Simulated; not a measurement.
# NdRh2Cl2, a composed functional: a self-consistent calculation at fixed positions

Program: an electronic-structure code (development build), plane waves with its own PAW datasets. The cell is a known structure type with other elements put in, then strained and with its atoms displaced. It was generated, and needn't be a real material.

## Input

Lengths are in Å, energies in eV and positions fractional. Keys for the starting density, mixing and convergence are left out.

```yaml
crystal:
  lattice:
    - [0.005772, 4.293012, 0.054523]
    - [4.348189, 0.005772, -0.006242]
    - [2.184768, 2.081366, -5.438874]
  atoms:
    - { symbol: Nd, position: [0.001971, 0.959179, 0.012511] }
    - { symbol: Rh, position: [0.745044, 0.171662, 0.539017] }
    - { symbol: Rh, position: [0.271119, 0.736665, 0.489609] }
    - { symbol: Cl, position: [0.40277, 0.367434, 0.254841] }
    - { symbol: Cl, position: [0.696567, 0.663717, 0.733355] }
kpoints:
  mp_grid: { grid: [5, 5, 4], shift: [0.0, 0.5, 0.0] }
magnetization:
  spin_polarized: false
scf:
  occupations: { method: fermi_dirac }
  lower_state_search: "off"
hamiltonian:
  pseudopotentials: { kind: paw }
  xc: { exchange: { rpbe: 0.26, b88: 0.74 }, correlation: pbe }
basis:
  ecutwfc: 420
```

## Result

- Free energy: -22353.3692 eV per cell, -4470.6738 eV per atom (its zero depends on the PAW datasets)
- Energy extrapolated to zero smearing: -22352.9718 eV per cell
- Valence electrons: 62
- k-points at the start of the run: 51
- Spin: not polarised

Electrons near each atom are the smooth valence density's integral over a sphere (radii in Å: Nd 1.40, Rh 1.40, Cl 1.28). The spheres may overlap, only waves up to 11 Å⁻¹ are summed, and the values aren't ionic charges.

| Atom | Electrons |
|---|---|
| Nd 1 | 11.44 |
| Rh 2 | 16.39 |
| Rh 3 | 16.17 |
| Cl 4 | 6.30 |
| Cl 5 | 6.56 |

Long-wave Fourier components of the smooth valence density, as its integral over the cell times exp(-iG·r), in electrons:

| h k l | d, Å | Re | Im |
|---|---|---|---|
| 0 0 1 | 5.462 | -19.0 | 1.77 |
| 0 1 1 | 4.044 | 0.26 | 1.79 |
| 0 1 0 | 4.036 | 8.07 | 4.32 |
| 1 0 0 | 4.029 | 1.21 | 1.72 |
| 1 0 1 | 3.961 | -0.04 | 1.45 |
| 1 1 1 | 3.059 | -8.29 | -4.68 |
| 1 -1 0 | 3.050 | -6.97 | 3.94 |
| 1 0 -1 | 2.812 | 15.6 | -1.11 |
| 0 1 2 | 2.796 | 8.01 | 0.36 |
| 0 1 -1 | 2.788 | 3.97 | -1.31 |
| 1 0 2 | 2.743 | 14.2 | -2.92 |
| 0 0 2 | 2.731 | 18.1 | -4.75 |
| 1 1 0 | 2.687 | 22.2 | 6.49 |
| 1 -1 -1 | 2.686 | 24.2 | -5.81 |

This state isn't known to be the ground state.
